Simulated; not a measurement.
# Br6Se2, a composed functional +U: a self-consistent calculation at fixed positions

Program: an electronic-structure code (development build), plane waves with its own PAW datasets. The cell is a known structure type with other elements put in, then strained and with its atoms displaced. It was generated, and needn't be a real material.

## Input

Lengths are in Å, energies in eV and positions fractional. Keys for the starting density, mixing and convergence are left out.

```yaml
crystal:
  lattice:
    - [6.932439, -0.11837, 0.045476]
    - [-3.568731, 5.878647, 0.186336]
    - [0.048727, 0.258678, 7.545915]
  atoms:
    - { symbol: Br, position: [0.302177, 0.976888, 0.238243] }
    - { symbol: Br, position: [0.315341, 0.307342, 0.770457] }
    - { symbol: Br, position: [0.00379, 0.343118, 0.213376] }
    - { symbol: Br, position: [0.683879, 0.999643, 0.757487] }
    - { symbol: Br, position: [0.645668, 0.635276, 0.247233] }
    - { symbol: Br, position: [0.969188, 0.664567, 0.769767] }
    - { symbol: Se, position: [0.320054, 0.649331, 0.263172] }
    - { symbol: Se, position: [0.663122, 0.316875, 0.752253] }
kpoints:
  mp_grid: { grid: [3, 3, 3], shift: [0.0, 0.0, 0.0] }
magnetization:
  spin_polarized: false
scf:
  occupations: { method: methfessel_paxton, width: 0.0159 }
  lower_state_search: "off"
hamiltonian:
  pseudopotentials: { kind: paw }
  xc:
    exchange: { pbe: { weight: 1.0, kappa: 0.483, mu: 0.1677 } }
    correlation: { pbe: { weight: 1.0, beta: 0.049 } }
  hubbard:
    projectors: all-electron-ortho-atomic
    sites: [{ species: Br, l: p, u_eff: 5.06 }]
basis:
  ecutwfc: 420
```

## Result

- Free energy: -27409.3176 eV per cell, -3426.1647 eV per atom (its zero depends on the PAW datasets)
- Energy extrapolated to zero smearing: -27409.3175 eV per cell
- Valence electrons: 74
- k-points at the start of the run: 14
- Spin: not polarised

Electrons near each atom are the smooth valence density's integral over a sphere (radii in Å: Br 1.40, Se 1.40). The spheres may overlap, only waves up to 11 Å⁻¹ are summed, and the values aren't ionic charges.

| Atom | Electrons |
|---|---|
| Br 1 | 6.07 |
| Br 2 | 6.07 |
| Br 3 | 6.22 |
| Br 4 | 6.14 |
| Br 5 | 6.08 |
| Br 6 | 6.16 |
| Se 7 | 15.17 |
| Se 8 | 15.08 |

Eigenvalues of the Hubbard occupation matrices (for one spin):

- Br 1 4p: 0.68 0.96 0.97
- Br 2 4p: 0.72 0.96 0.97
- Br 3 4p: 0.64 0.95 0.96
- Br 4 4p: 0.71 0.95 0.96
- Br 5 4p: 0.69 0.96 0.97
- Br 6 4p: 0.67 0.96 0.96

Long-wave Fourier components of the smooth valence density, as its integral over the cell times exp(-iG·r), in electrons:

| h k l | d, Å | Re | Im |
|---|---|---|---|
| 0 0 1 | 7.531 | 2.74 | 0.25 |
| 1 -1 0 | 6.045 | -13.0 | -0.30 |
| 1 0 0 | 5.859 | -11.9 | -0.68 |
| 0 1 0 | 5.806 | -14.4 | -1.53 |
| 1 -1 -1 | 4.770 | -21.8 | -0.83 |
| 0 1 1 | 4.763 | 23.5 | 2.17 |
| 1 0 1 | 4.737 | -23.3 | -0.01 |
| 1 -1 1 | 4.661 | 22.0 | -0.99 |
| 1 0 -1 | 4.520 | 26.0 | 1.20 |
| 0 1 -1 | 4.449 | -22.9 | -5.79 |
| 0 0 2 | 3.766 | -46.5 | 2.23 |
| 2 -1 0 | 3.464 | 12.4 | -0.74 |
| 1 -2 0 | 3.431 | 12.2 | -2.89 |
| 1 1 0 | 3.329 | 13.3 | 2.23 |

This state isn't known to be the ground state.
